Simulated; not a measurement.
# Ca12O12, PBE +U: a self-consistent calculation at fixed positions

Program: an electronic-structure code (development build), plane waves with its own PAW datasets. The cell is a crystal's, with a point defect. It was generated, and needn't be a real material.

## Input

Lengths are in Å, energies in eV and positions fractional. Keys for the starting density, mixing and convergence are left out.

```yaml
crystal:
  lattice:
    - [0.0, 4.88116335, 4.88116335]
    - [4.88116335, 0.0, 4.88116335]
    - [7.32174503, 7.32174503, 0.0]
  atoms:
    - { symbol: Ca, position: [0.0, 0.0, 0.0] }
    - { symbol: Ca, position: [0.0, 0.0, 0.333333333] }
    - { symbol: Ca, position: [0.007156271, 0.007156271, 0.66189582] }
    - { symbol: Ca, position: [0.007156271, 0.492843729, 0.004770847] }
    - { symbol: Ca, position: [0.0, 0.5, 0.333333333] }
    - { symbol: Ca, position: [0.007156271, 0.492843729, 0.66189582] }
    - { symbol: Ca, position: [0.492843729, 0.007156271, 0.004770847] }
    - { symbol: Ca, position: [0.5, 0.0, 0.333333333] }
    - { symbol: Ca, position: [0.492843729, 0.007156271, 0.66189582] }
    - { symbol: Ca, position: [0.492843729, 0.492843729, 0.004770847] }
    - { symbol: Ca, position: [0.5, 0.5, 0.333333333] }
    - { symbol: Ca, position: [0.5, 0.5, 0.666666667] }
    - { symbol: O, position: [0.25, 0.25, 0.166666667] }
    - { symbol: O, position: [0.25, 0.25, 0.5] }
    - { symbol: O, position: [0.25, 0.25, 0.833333333] }
    - { symbol: O, position: [0.25, 0.75, 0.166666667] }
    - { symbol: O, position: [0.25, 0.75, 0.5] }
    - { symbol: O, position: [0.25, 0.75, 0.833333333] }
    - { symbol: O, position: [0.75, 0.25, 0.166666667] }
    - { symbol: O, position: [0.75, 0.25, 0.5] }
    - { symbol: O, position: [0.75, 0.25, 0.833333333] }
    - { symbol: O, position: [0.75, 0.75, 0.166666667] }
    - { symbol: O, position: [0.75, 0.75, 0.5] }
    - { symbol: O, position: [0.75, 0.75, 0.833333333], spin: 1.0 }
kpoints:
  mp_grid: { grid: [3, 3, 2], shift: [0.0, 0.0, 0.5] }
magnetization:
  spin_polarized: true
scf:
  occupations: { method: fermi_dirac, width: 0.0163 }
hamiltonian:
  pseudopotentials: { kind: paw }
  xc: pbe
  hubbard:
    projectors: all-electron-ortho-atomic
    sites: [{ species: O, l: p, u_eff: 7.04 }]
basis:
  ecutwfc: 420
total_charge: 1
```

## Result

- Free energy: -28639.9231 eV per cell, -1193.3301 eV per atom (its zero depends on the PAW datasets)
- Energy extrapolated to zero smearing: -28639.9231 eV per cell
- Valence electrons: 191
- k-points at the start of the run: 6
- Spin: collinear
- Total spin moment of the cell: about 1.0 μB

Electrons near each atom are the smooth valence density's integral over a sphere (radii in Å: Ca 1.40, O 0.95). The spheres may overlap, only waves up to 11 Å⁻¹ are summed, and the values aren't ionic charges. The spin moments are the program's own, from other spheres that don't overlap.

| Atom | Electrons | Spin moment, μB |
|---|---|---|
| Ca 1 | 8.52 | 0.00 |
| Ca 2 | 8.52 | 0.00 |
| Ca 3 | 8.52 | 0.00 |
| Ca 4 | 8.52 | 0.00 |
| Ca 5 | 8.52 | 0.00 |
| Ca 6 | 8.52 | 0.00 |
| Ca 7 | 8.52 | 0.00 |
| Ca 8 | 8.52 | 0.00 |
| Ca 9 | 8.52 | 0.00 |
| Ca 10 | 8.52 | 0.00 |
| Ca 11 | 8.52 | 0.00 |
| Ca 12 | 8.52 | 0.00 |
| O 13 | 5.75 | 0.00 |
| O 14 | 5.75 | 0.00 |
| O 15 | 5.73 | 0.00 |
| O 16 | 5.73 | 0.00 |
| O 17 | 5.73 | 0.00 |
| O 18 | 5.73 | 0.00 |
| O 19 | 5.73 | 0.00 |
| O 20 | 5.73 | 0.00 |
| O 21 | 5.73 | 0.00 |
| O 22 | 5.73 | 0.00 |
| O 23 | 5.73 | 0.00 |
| O 24 | 5.47 | 0.88 |

Long-wave Fourier components of the smooth valence density, as its integral over the cell times exp(-iG·r), in electrons:

| h k l | d, Å | Re | Im |
|---|---|---|---|
| 0 0 1 | 8.454 | -0.83 | -1.45 |
| 1 1 1 | 5.978 | 1.02 | 1.77 |
| 1 0 1 | 5.636 | 1.05 | -0.61 |
| 0 1 1 | 5.636 | 1.05 | -0.61 |
| 1 0 0 | 5.636 | 0.00 | -2.51 |
| 0 1 0 | 5.636 | 0.00 | -2.51 |
| 1 1 2 | 4.881 | -1.14 | 1.98 |
| 1 1 0 | 4.881 | 0.41 | 0.00 |
| 0 0 2 | 4.227 | 1.21 | -2.10 |
| 0 1 2 | 4.101 | -0.16 | -0.09 |
| 1 0 2 | 4.101 | -0.16 | -0.09 |
| 1 0 -1 | 4.101 | -1.23 | -0.71 |
| 0 1 -1 | 4.101 | -1.23 | -0.71 |
| 1 1 3 | 3.451 | -0.11 | 0.00 |

This state isn't known to be the ground state.
